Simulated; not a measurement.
# Cl2Ag5S4P, r2SCAN: a self-consistent calculation at fixed positions

Program: an electronic-structure code (development build), plane waves with its own PAW datasets. The cell is strained, with displaced atoms. It was generated, and needn't be a real material.

## Input

Lengths are in Å, energies in eV and positions fractional. Keys for the starting density, mixing and convergence are left out.

```yaml
crystal:
  lattice:
    - [-7.618849, -0.016221, -0.00221]
    - [0.001866, 0.008553, 6.458524]
    - [0.013131, 5.757039, 3.236877]
  atoms:
    - { symbol: Cl, position: [0.496986, 0.304184, 0.661242] }
    - { symbol: Cl, position: [0.512336, 0.975943, 0.308342] }
    - { symbol: Ag, position: [0.777816, 0.66623, 0.377934] }
    - { symbol: Ag, position: [0.220235, 0.081372, 0.617293] }
    - { symbol: Ag, position: [0.244594, 0.702991, 0.358618] }
    - { symbol: Ag, position: [0.789517, 0.078479, 0.610651] }
    - { symbol: S, position: [0.987677, 0.140413, 0.269777] }
    - { symbol: S, position: [0.989438, 0.398299, 0.698107] }
    - { symbol: Ag, position: [0.513961, 0.380089, 0.979402] }
    - { symbol: S, position: [0.773602, 0.6521, 0.982293] }
    - { symbol: S, position: [0.251561, 0.623975, 0.040006] }
    - { symbol: P, position: [0.98569, 0.48257, 0.975047] }
kpoints:
  mp_grid: { grid: [3, 3, 3], shift: [0.5, 0.0, 0.5] }
magnetization:
  spin_polarized: false
scf:
  occupations: { method: fermi_dirac }
  lower_state_search: "off"
hamiltonian:
  pseudopotentials: { kind: paw }
  xc: r2scan
basis:
  ecutwfc: 500
```

## Result

- Free energy: -44572.5123 eV per cell, -3714.3760 eV per atom (its zero depends on the PAW datasets)
- Energy extrapolated to zero smearing: -44572.5122 eV per cell
- Valence electrons: 138
- k-points at the start of the run: 14
- Spin: not polarised

Electrons near each atom are the smooth valence density's integral over a sphere (radii in Å: Cl 1.28, Ag 1.40, S 1.32, P 1.39). The spheres may overlap, only waves up to 11 Å⁻¹ are summed, and the values aren't ionic charges.

| Atom | Electrons |
|---|---|
| Cl 1 | 6.26 |
| Cl 2 | 6.24 |
| Ag 3 | 17.89 |
| Ag 4 | 17.82 |
| Ag 5 | 17.93 |
| Ag 6 | 17.89 |
| S 7 | 5.38 |
| S 8 | 5.34 |
| Ag 9 | 18.05 |
| S 10 | 5.54 |
| S 11 | 5.26 |
| P 12 | 5.16 |

Long-wave Fourier components of the smooth valence density, as its integral over the cell times exp(-iG·r), in electrons:

| h k l | d, Å | Re | Im |
|---|---|---|---|
| 1 0 0 | 7.619 | -3.54 | 2.44 |
| 0 0 1 | 5.753 | -25.6 | -1.34 |
| 0 1 1 | 5.638 | 4.67 | 4.53 |
| 0 1 0 | 5.625 | -2.76 | -1.44 |
| 1 0 -1 | 4.600 | -14.5 | -0.92 |
| 1 0 1 | 4.582 | -18.6 | 0.74 |
| 1 -1 -1 | 4.538 | 2.09 | -18.9 |
| 1 1 0 | 4.529 | 10.5 | 5.37 |
| 1 1 1 | 4.527 | 4.66 | 14.1 |
| 1 -1 0 | 4.522 | 6.31 | -12.4 |
| 2 0 0 | 3.809 | -28.6 | 5.17 |
| 0 1 2 | 3.301 | -51.8 | -34.7 |
| 0 1 -1 | 3.294 | -57.0 | -22.0 |
| 0 2 1 | 3.229 | -4.99 | 53.9 |

This state isn't known to be the ground state.
